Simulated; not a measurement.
# S8Y3K2Cu2, PBE: a self-consistent calculation at fixed positions

Program: an electronic-structure code (development build), plane waves with its own PAW datasets. The cell is a crystal's, with a point defect. It was generated, and needn't be a real material.

## Input

Lengths are in Å, energies in eV and positions fractional. Keys for the starting density, mixing and convergence are left out.

```yaml
crystal:
  lattice:
    - [3.849025, 0.011415, 0.005104]
    - [1.905219, -6.55076, 0.009027]
    - [-0.017674, 0.013263, -13.329641]
  atoms:
    - { symbol: S, position: [0.252482, 0.458245, 0.389435] }
    - { symbol: S, position: [0.724608, 0.533875, 0.871144] }
    - { symbol: S, position: [0.703095, 0.530567, 0.604797] }
    - { symbol: S, position: [0.255171, 0.462171, 0.116416] }
    - { symbol: "Y", position: [0.368063, 0.255668, 0.939342] }
    - { symbol: "Y", position: [0.625905, 0.732258, 0.439666] }
    - { symbol: "Y", position: [0.63587, 0.736273, 0.050369] }
    - { symbol: S, position: [0.983917, 0.014526, 0.001351] }
    - { symbol: S, position: [0.955766, 0.001531, 0.503478] }
    - { symbol: K, position: [0.094819, 0.780954, 0.762689] }
    - { symbol: K, position: [0.866758, 0.21204, 0.237416] }
    - { symbol: S, position: [0.435507, 0.152875, 0.751586] }
    - { symbol: S, position: [0.539745, 0.856259, 0.257475] }
    - { symbol: Cu, position: [0.863424, 0.323209, 0.748069] }
    - { symbol: Cu, position: [0.148229, 0.647348, 0.250625] }
kpoints:
  mp_grid: { grid: [5, 3, 2], shift: [0.5, 0.0, 0.0] }
magnetization:
  spin_polarized: false
scf:
  occupations: { method: fermi_dirac }
  lower_state_search: "off"
hamiltonian:
  pseudopotentials: { kind: paw }
  xc: pbe
basis:
  ecutwfc: 420
```

## Result

- Free energy: -35105.8143 eV per cell, -2340.3876 eV per atom (its zero depends on the PAW datasets)
- Energy extrapolated to zero smearing: -35105.6419 eV per cell
- Valence electrons: 137
- k-points at the start of the run: 16
- Spin: not polarised

Electrons near each atom are the smooth valence density's integral over a sphere (radii in Å: S 1.32, Y 1.40, K 1.40, Cu 1.40). The spheres may overlap, only waves up to 11 Å⁻¹ are summed, and the values aren't ionic charges.

| Atom | Electrons |
|---|---|
| S 1 | 5.32 |
| S 2 | 5.54 |
| S 3 | 5.15 |
| S 4 | 5.53 |
| Y 5 | 8.99 |
| Y 6 | 9.00 |
| Y 7 | 8.85 |
| S 8 | 5.49 |
| S 9 | 5.11 |
| K 10 | 7.89 |
| K 11 | 7.89 |
| S 12 | 5.46 |
| S 13 | 5.45 |
| Cu 14 | 18.97 |
| Cu 15 | 18.94 |

Long-wave Fourier components of the smooth valence density, as its integral over the cell times exp(-iG·r), in electrons:

| h k l | d, Å | Re | Im |
|---|---|---|---|
| 0 0 1 | 13.330 | 9.90 | -2.97 |
| 0 0 2 | 6.665 | -27.8 | 7.26 |
| 0 1 0 | 6.556 | -21.0 | 6.06 |
| 0 1 -1 | 5.888 | -28.6 | -10.8 |
| 0 1 1 | 5.879 | 29.9 | -5.61 |
| 0 1 -2 | 4.679 | 13.0 | 7.57 |
| 0 1 2 | 4.669 | 16.4 | 6.83 |
| 0 0 3 | 4.443 | 0.36 | -6.24 |
| 1 0 0 | 3.699 | 14.0 | 5.57 |
| 1 1 0 | 3.687 | 6.56 | -2.50 |
| 0 1 -3 | 3.682 | 7.45 | -1.33 |
| 0 1 3 | 3.675 | -6.06 | -2.76 |
| 1 0 -1 | 3.566 | 16.0 | -7.12 |
| 1 0 1 | 3.562 | -21.0 | -2.31 |

This state isn't known to be the ground state.
